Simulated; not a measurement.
# La6Sb2O6, r2SCAN: a self-consistent calculation at fixed positions

Program: an electronic-structure code (development build), plane waves with its own PAW datasets. The cell is a known structure type with other elements put in, at an estimated volume, with no exact symmetry. It was generated, and needn't be a real material.

## Input

Lengths are in Å, energies in eV and positions fractional. Keys for the starting density, mixing and convergence are left out.

```yaml
crystal:
  lattice:
    - [0.00164754, 4.08731301, 0.07861054]
    - [6.84296123, -2.04087535, 0.01871496]
    - [-1.10643892, 1.83561665, -10.67623568]
  atoms:
    - { symbol: La, position: [0.616447, 0.790364, 0.557902] }
    - { symbol: La, position: [0.395714, 0.210011, 0.437539] }
    - { symbol: La, position: [0.611224, 0.358759, 0.102187] }
    - { symbol: La, position: [0.350747, 0.654631, 0.899602] }
    - { symbol: La, position: [0.162505, 0.095591, 0.792411] }
    - { symbol: La, position: [0.855272, 0.897137, 0.20752] }
    - { symbol: Sb, position: [0.114849, 0.563518, 0.323541] }
    - { symbol: Sb, position: [0.861572, 0.443108, 0.683168] }
    - { symbol: O, position: [0.189212, 0.964638, 0.582023] }
    - { symbol: O, position: [0.833441, 0.031035, 0.413632] }
    - { symbol: O, position: [0.431718, 0.087199, 0.204877] }
    - { symbol: O, position: [0.559258, 0.917654, 0.802056] }
    - { symbol: O, position: [0.165159, 0.313168, 0.994374] }
    - { symbol: O, position: [0.841839, 0.69867, 0.017933] }
kpoints:
  mp_grid: { grid: [5, 3, 2], shift: [0.0, 0.5, 0.5] }
magnetization:
  spin_polarized: false
scf:
  occupations: { method: fermi_dirac, width: 0.0703 }
  lower_state_search: "off"
hamiltonian:
  pseudopotentials: { kind: paw }
  xc: r2scan
basis:
  ecutwfc: 500
```

## Result

- Free energy: -54024.8283 eV per cell, -3858.9163 eV per atom (its zero depends on the PAW datasets)
- Energy extrapolated to zero smearing: -54024.8282 eV per cell
- Valence electrons: 132
- k-points at the start of the run: 15
- Spin: not polarised

Electrons near each atom are the smooth valence density's integral over a sphere (radii in Å: La 1.40, Sb 1.40, O 0.95). The spheres may overlap, only waves up to 11 Å⁻¹ are summed, and the values aren't ionic charges.

| Atom | Electrons |
|---|---|
| La 1 | 8.22 |
| La 2 | 8.21 |
| La 3 | 8.33 |
| La 4 | 8.32 |
| La 5 | 8.25 |
| La 6 | 8.30 |
| Sb 7 | 13.30 |
| Sb 8 | 13.28 |
| O 9 | 5.75 |
| O 10 | 5.76 |
| O 11 | 5.73 |
| O 12 | 5.75 |
| O 13 | 5.71 |
| O 14 | 5.72 |

Long-wave Fourier components of the smooth valence density, as its integral over the cell times exp(-iG·r), in electrons:

| h k l | d, Å | Re | Im |
|---|---|---|---|
| 0 0 1 | 10.700 | -4.46 | -0.80 |
| 0 1 0 | 6.801 | 0.04 | 1.42 |
| 0 1 -1 | 6.053 | -7.05 | -0.10 |
| 0 1 1 | 5.471 | -9.86 | 0.08 |
| 0 0 2 | 5.350 | -6.38 | 0.62 |
| 0 1 -2 | 4.453 | 2.33 | -0.27 |
| 0 1 2 | 3.995 | -4.88 | 1.46 |
| 1 0 0 | 3.893 | 5.58 | -0.55 |
| 1 -1 0 | 3.855 | -3.42 | -3.61 |
| 1 -1 1 | 3.849 | 5.18 | -0.96 |
| 1 0 1 | 3.799 | -5.42 | -2.41 |
| 0 0 3 | 3.567 | 6.44 | -2.00 |
| 1 0 -1 | 3.532 | -2.58 | 0.14 |
| 1 -1 -1 | 3.440 | 8.98 | 2.31 |

This state isn't known to be the ground state.
